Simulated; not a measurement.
# Sc3Ag3Sn3, PBE: a self-consistent calculation at fixed positions

Program: an electronic-structure code (development build), plane waves with its own PAW datasets. The cell is a slab in vacuum. It was generated, and needn't be a real material.

## Input

Lengths are in Å, energies in eV and positions fractional. Keys for the starting density, mixing and convergence are left out.

```yaml
crystal:
  lattice:
    - [4.233259, 0.0, 0.0]
    - [-0.024275, 6.939894, 0.0]
    - [0.0, 0.0, 22.05262782]
  atoms:
    - { symbol: Sc, position: [0.478416, 0.826813, 0.50657347] }
    - { symbol: Sc, position: [0.527038, 0.469052, 0.39064448] }
    - { symbol: Sc, position: [0.51428, 0.305294, 0.54526092] }
    - { symbol: Ag, position: [0.984218, 0.698333, 0.61455841] }
    - { symbol: Ag, position: [0.933649, 0.811332, 0.39997142] }
    - { symbol: Ag, position: [0.005587, 0.17449, 0.46167732] }
    - { symbol: Sn, position: [0.013637, 0.039661, 0.56669088] }
    - { symbol: Sn, position: [0.107331, 0.534325, 0.47116382] }
    - { symbol: Sn, position: [0.563856, 0.08397, 0.38544159] }
kpoints:
  mp_grid: { grid: [4, 3, 1], shift: [0.0, 0.5, 0.0] }
magnetization:
  spin_polarized: false
scf:
  occupations: { method: fermi_dirac }
  lower_state_search: "off"
hamiltonian:
  pseudopotentials: { kind: paw }
  xc: pbe
efield:
  axis: 3
  dipole_correction: true
  amplitude: 0.233
basis:
  ecutwfc: 420
```

## Result

- Free energy: -47249.3841 eV per cell, -5249.9316 eV per atom (its zero depends on the PAW datasets)
- Energy extrapolated to zero smearing: -47249.2967 eV per cell
- Valence electrons: 132
- k-points at the start of the run: 7
- Spin: not polarised

Electrons near each atom are the smooth valence density's integral over a sphere (radii in Å: Sc 1.40, Ag 1.40, Sn 1.40). The spheres may overlap, only waves up to 11 Å⁻¹ are summed, and the values aren't ionic charges.

| Atom | Electrons |
|---|---|
| Sc 1 | 9.53 |
| Sc 2 | 9.59 |
| Sc 3 | 9.47 |
| Ag 4 | 17.94 |
| Ag 5 | 18.24 |
| Ag 6 | 18.42 |
| Sn 7 | 12.57 |
| Sn 8 | 12.68 |
| Sn 9 | 12.44 |

Long-wave Fourier components of the smooth valence density, as its integral over the cell times exp(-iG·r), in electrons:

| h k l | d, Å | Re | Im |
|---|---|---|---|
| 0 0 1 | 22.053 | -114 | -12.6 |
| 0 0 2 | 11.026 | 68.7 | 19.6 |
| 0 0 3 | 7.351 | -17.3 | -18.8 |
| 0 1 0 | 6.940 | 11.6 | 8.05 |
| 0 1 1 | 6.620 | -16.5 | -8.10 |
| 0 1 -1 | 6.620 | -3.62 | 0.31 |
| 0 1 2 | 5.873 | 14.6 | -1.31 |
| 0 1 -2 | 5.873 | -2.59 | -11.1 |
| 0 0 4 | 5.513 | -19.3 | 12.2 |
| 0 1 3 | 5.046 | -6.11 | 15.6 |
| 0 1 -3 | 5.046 | 4.28 | 17.6 |
| 0 0 5 | 4.410 | 30.8 | -3.75 |
| 0 1 4 | 4.317 | -4.80 | -26.7 |
| 0 1 -4 | 4.317 | -2.53 | -15.5 |

This state isn't known to be the ground state.
